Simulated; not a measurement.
# CsCrP2S7, r2SCAN +U: a self-consistent calculation at fixed positions

Program: an electronic-structure code (development build), plane waves with its own PAW datasets. The cell matches entry 2228057 of the Crystallography Open Database, at 0.989 times its volume per atom.

## Input

Lengths are in Å, energies in eV and positions fractional. Keys for the starting density, mixing and convergence are left out.

```yaml
crystal:
  lattice:
    - [4.278113, 4.75611, 0.0]
    - [4.278113, -4.75611, 0.0]
    - [0.886353, 0.0, -6.667792]
  atoms:
    - { symbol: Cs, position: [0.89716, 0.10284, 0.0] }
    - { symbol: Cr, position: [0.48837, 0.51163, 0.5] }
    - { symbol: P, position: [0.94007, 0.66113, 0.5753] }
    - { symbol: P, position: [0.33887, 0.05993, 0.4247] }
    - { symbol: S, position: [0.67587, 0.64289, 0.7663] }
    - { symbol: S, position: [0.35711, 0.32413, 0.2337] }
    - { symbol: S, position: [0.84387, 0.52393, 0.3352] }
    - { symbol: S, position: [0.47607, 0.15613, 0.6648] }
    - { symbol: S, position: [0.17438, 0.54942, 0.7166] }
    - { symbol: S, position: [0.45058, 0.82562, 0.2834] }
    - { symbol: S, position: [0.0073, 0.9927, 0.5] }
kpoints:
  mp_grid: { grid: [3, 3, 3], shift: [0.0, 0.0, 0.5] }
magnetization:
  spin_polarized: false
scf:
  occupations: { method: fermi_dirac }
  lower_state_search: "off"
hamiltonian:
  pseudopotentials: { kind: paw }
  xc: r2scan
  hubbard:
    projectors: all-electron-ortho-atomic
    sites: [{ species: P, l: p, u_eff: 5.2 }]
basis:
  ecutwfc: 500
```

## Result

- Free energy: -16925.9145 eV per cell, -1538.7195 eV per atom (its zero depends on the PAW datasets)
- Energy extrapolated to zero smearing: -16925.7723 eV per cell
- Valence electrons: 75
- k-points at the start of the run: 10
- Spin: not polarised

Electrons near each atom are the smooth valence density's integral over a sphere (radii in Å: Cs 1.40, Cr 1.40, P 1.39, S 1.32). The spheres may overlap, only waves up to 11 Å⁻¹ are summed, and the values aren't ionic charges.

| Atom | Electrons |
|---|---|
| Cs 1 | 6.69 |
| Cr 2 | 13.40 |
| P 3 | 5.64 |
| P 4 | 5.64 |
| S 5 | 5.50 |
| S 6 | 5.50 |
| S 7 | 5.48 |
| S 8 | 5.48 |
| S 9 | 5.51 |
| S 10 | 5.51 |
| S 11 | 5.53 |

Eigenvalues of the Hubbard occupation matrices (for one spin):

- P 3 3p: 0.46 0.47 0.47
- P 4 3p: 0.46 0.47 0.47

Long-wave Fourier components of the smooth valence density, as its integral over the cell times exp(-iG·r), in electrons:

| h k l | d, Å | Re | Im |
|---|---|---|---|
| 0 0 1 | 6.668 | -24.1 | 0.00 |
| 0 1 0 | 6.330 | -10.6 | 0.92 |
| 1 0 0 | 6.330 | -10.6 | -0.92 |
| 0 1 1 | 4.835 | 8.79 | -8.45 |
| 1 0 1 | 4.835 | 8.79 | 8.45 |
| 1 -1 0 | 4.756 | 14.7 | -3.01 |
| 0 1 -1 | 4.381 | 13.8 | -2.07 |
| 1 0 -1 | 4.381 | 13.8 | 2.07 |
| 1 1 0 | 4.241 | 5.39 | 0.00 |
| 1 -1 1 | 3.872 | -8.82 | 9.53 |
| 1 -1 -1 | 3.872 | -8.82 | 9.53 |
| 1 1 1 | 3.813 | -10.2 | 0.00 |
| 1 1 -1 | 3.382 | 0.86 | 0.00 |
| 0 0 2 | 3.334 | 4.24 | 0.00 |

This state isn't known to be the ground state.
